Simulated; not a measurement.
# Ba2F2Fe2Bi2, r2SCAN: a self-consistent calculation at fixed positions

Program: an electronic-structure code (development build), plane waves with its own PAW datasets. The cell is a known structure type with other elements put in, at an estimated volume. It was generated, and needn't be a real material.

## Input

Lengths are in Å, energies in eV and positions fractional. Keys for the starting density, mixing and convergence are left out.

```yaml
crystal:
  lattice:
    - [4.4910836, 0.0, 0.0]
    - [0.0, 4.4910836, 0.0]
    - [0.0, 0.0, 9.89509647]
  atoms:
    - { symbol: Ba, position: [0.75, 0.75, 0.35079] }
    - { symbol: Ba, position: [0.25, 0.25, 0.64921] }
    - { symbol: F, position: [0.25, 0.75, 0.5] }
    - { symbol: F, position: [0.75, 0.25, 0.5] }
    - { symbol: Fe, position: [0.25, 0.75, 0.0] }
    - { symbol: Fe, position: [0.75, 0.25, 0.0] }
    - { symbol: Bi, position: [0.25, 0.25, 0.16604] }
    - { symbol: Bi, position: [0.75, 0.75, 0.83396] }
kpoints:
  mp_grid: { grid: [4, 4, 2], shift: [0.5, 0.5, 0.5] }
magnetization:
  spin_polarized: false
scf:
  occupations: { method: fermi_dirac }
  lower_state_search: "off"
hamiltonian:
  pseudopotentials: { kind: paw }
  xc: r2scan
basis:
  ecutwfc: 500
```

## Result

- Free energy: -47346.8565 eV per cell, -5918.3571 eV per atom (its zero depends on the PAW datasets)
- Energy extrapolated to zero smearing: -47346.7425 eV per cell
- Valence electrons: 96
- k-points at the start of the run: 3
- Spin: not polarised

Electrons near each atom are the smooth valence density's integral over a sphere (radii in Å: Ba 1.40, F 0.96, Fe 1.40, Bi 1.40). The spheres may overlap, only waves up to 11 Å⁻¹ are summed, and the values aren't ionic charges.

| Atom | Electrons |
|---|---|
| Ba 1 | 7.34 |
| Ba 2 | 7.34 |
| F 3 | 6.73 |
| F 4 | 6.73 |
| Fe 5 | 15.28 |
| Fe 6 | 15.28 |
| Bi 7 | 12.98 |
| Bi 8 | 12.98 |

Long-wave Fourier components of the smooth valence density, as its integral over the cell times exp(-iG·r), in electrons:

| h k l | d, Å | Re | Im |
|---|---|---|---|
| 0 0 1 | 9.895 | 20.9 | 0.00 |
| 0 0 2 | 4.947 | 25.7 | 0.00 |
| 0 1 1 | 4.090 | -9.43 | 0.00 |
| 0 1 -1 | 4.090 | 9.43 | 0.00 |
| 1 0 1 | 4.090 | -9.43 | 0.00 |
| 1 0 -1 | 4.090 | 9.43 | 0.00 |
| 0 1 2 | 3.325 | -23.0 | 0.00 |
| 0 1 -2 | 3.325 | 23.0 | 0.00 |
| 1 0 2 | 3.325 | -23.0 | 0.00 |
| 1 0 -2 | 3.325 | 23.0 | 0.00 |
| 0 0 3 | 3.298 | 2.47 | 0.00 |
| 1 1 0 | 3.176 | 10.6 | 0.00 |
| 1 -1 0 | 3.176 | -10.6 | 0.00 |
| 1 1 1 | 3.024 | 7.92 | 0.00 |

This state isn't known to be the ground state.
